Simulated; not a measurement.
# NaSb, r2SCAN with spin-orbit coupling: a self-consistent calculation at fixed positions

Program: an electronic-structure code (development build), plane waves with its own PAW datasets. The cell is a known structure type with other elements put in, at an estimated volume. It was generated, and needn't be a real material.

## Input

Lengths are in Å, energies in eV and positions fractional. Keys for the starting density, mixing and convergence are left out.

```yaml
crystal:
  lattice:
    - [0.0, 2.960429, 2.960429]
    - [2.960429, 0.0, 2.960429]
    - [2.960429, 2.960429, 0.0]
  atoms:
    - { symbol: Na, position: [0.0, 0.0, 0.0] }
    - { symbol: Sb, position: [0.5, 0.5, 0.5] }
kpoints:
  mp_grid: { grid: [5, 5, 5], shift: [0.0, 0.0, 0.0] }
magnetization:
  noncollinear: true
  spin_orbit: true
scf:
  occupations: { method: fermi_dirac }
hamiltonian:
  pseudopotentials: { kind: paw_fr }
  xc: r2scan
basis:
  ecutwfc: 500
```

## Result

- Free energy: -7976.4538 eV per cell, -3988.2269 eV per atom (its zero depends on the PAW datasets)
- Energy extrapolated to zero smearing: -7976.4241 eV per cell
- Valence electrons: 24
- k-points at the start of the run: 10
- Spin: spinor wavefunctions, with every site's spin moment under 0.01 μB

Electrons near each atom are the smooth valence density's integral over a sphere (radii in Å: Na 1.40, Sb 1.40). The spheres may overlap, only waves up to 11 Å⁻¹ are summed, and the values aren't ionic charges.

| Atom | Electrons |
|---|---|
| Na 1 | 8.44 |
| Sb 2 | 13.03 |

Long-wave Fourier components of the smooth valence density, as its integral over the cell times exp(-iG·r), in electrons:

| h k l | d, Å | Re | Im |
|---|---|---|---|
| 0 0 1 | 3.418 | -2.80 | 0.00 |
| 0 1 0 | 3.418 | -2.80 | 0.00 |
| 1 0 0 | 3.418 | -2.80 | 0.00 |
| 1 1 1 | 3.418 | -2.80 | 0.00 |
| 0 1 1 | 2.960 | 15.3 | 0.00 |
| 1 0 1 | 2.960 | 15.3 | 0.00 |
| 1 1 0 | 2.960 | 15.3 | 0.00 |
| 0 1 -1 | 2.093 | 11.7 | 0.00 |
| 1 0 -1 | 2.093 | 11.7 | 0.00 |
| 1 1 2 | 2.093 | 11.7 | 0.00 |
| 1 2 1 | 2.093 | 11.7 | 0.00 |
| 1 -1 0 | 2.093 | 11.7 | 0.00 |
| 2 1 1 | 2.093 | 11.7 | 0.00 |
| 0 1 2 | 1.785 | -0.20 | 0.00 |

This state isn't known to be the ground state.
